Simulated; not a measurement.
# V2C2O6, a composed functional: a self-consistent calculation at fixed positions

Program: an electronic-structure code (development build), plane waves with its own PAW datasets. The cell is a known structure type with other elements put in, at an estimated volume. It was generated, and needn't be a real material.

## Input

Lengths are in Å, energies in eV and positions fractional. Keys for the starting density, mixing and convergence are left out.

```yaml
crystal:
  lattice:
    - [2.29849163, 3.98110113, 0.0]
    - [-2.29849163, 3.98110113, 0.0]
    - [-2.29849163, 1.32703039, 4.67986615]
  atoms:
    - { symbol: V, position: [0.0, 0.0, 0.0] }
    - { symbol: V, position: [0.5, 0.0, 0.5] }
    - { symbol: C, position: [0.25, 0.5, 0.75] }
    - { symbol: C, position: [0.75, 0.5, 0.25] }
    - { symbol: O, position: [0.5287, 0.2213, 0.75] }
    - { symbol: O, position: [0.25, 0.7787, 0.75] }
    - { symbol: O, position: [0.9713, 0.5, 0.75] }
    - { symbol: O, position: [0.4713, 0.7787, 0.25] }
    - { symbol: O, position: [0.75, 0.2213, 0.25] }
    - { symbol: O, position: [0.0287, 0.5, 0.25] }
kpoints:
  mp_grid: { grid: [5, 5, 4], shift: [0.0, 0.0, 0.5] }
magnetization:
  spin_polarized: false
scf:
  occupations: { method: fermi_dirac }
  lower_state_search: "off"
hamiltonian:
  pseudopotentials: { kind: paw }
  xc: { exchange: { rpw86: 0.36, rpbe: 0.64 }, correlation: vwn5 }
basis:
  ecutwfc: 420
```

## Result

- Free energy: -9879.6833 eV per cell, -987.9683 eV per atom (its zero depends on the PAW datasets)
- Energy extrapolated to zero smearing: -9879.4621 eV per cell
- Valence electrons: 70
- k-points at the start of the run: 30
- Spin: not polarised

Electrons near each atom are the smooth valence density's integral over a sphere (radii in Å: V 1.40, C 1.06, O 0.95). The spheres may overlap, only waves up to 11 Å⁻¹ are summed, and the values aren't ionic charges.

| Atom | Electrons |
|---|---|
| V 1 | 12.68 |
| V 2 | 12.68 |
| C 3 | 6.08 |
| C 4 | 6.08 |
| O 5 | 6.09 |
| O 6 | 6.09 |
| O 7 | 6.09 |
| O 8 | 6.09 |
| O 9 | 6.09 |
| O 10 | 6.09 |

Long-wave Fourier components of the smooth valence density, as its integral over the cell times exp(-iG·r), in electrons:

| h k l | d, Å | Re | Im |
|---|---|---|---|
| 0 1 0 | 3.463 | 7.44 | 0.00 |
| 1 0 -1 | 3.463 | 7.44 | 0.00 |
| 1 1 1 | 3.463 | 7.44 | 0.00 |
| 0 1 2 | 2.633 | 24.0 | 0.00 |
| 1 0 1 | 2.633 | 24.0 | 0.00 |
| 1 1 -1 | 2.633 | 24.0 | 0.00 |
| 0 0 2 | 2.340 | -11.3 | 0.00 |
| 1 2 1 | 2.299 | 6.97 | 0.00 |
| 1 -1 -1 | 2.299 | 6.97 | 0.00 |
| 2 1 0 | 2.299 | 6.97 | 0.00 |
| 1 -1 0 | 2.063 | -14.9 | 0.00 |
| 1 -1 -2 | 2.063 | 14.9 | 0.00 |
| 1 2 0 | 2.063 | 14.9 | 0.00 |
| 1 2 2 | 2.063 | -14.9 | 0.00 |

This state isn't known to be the ground state.
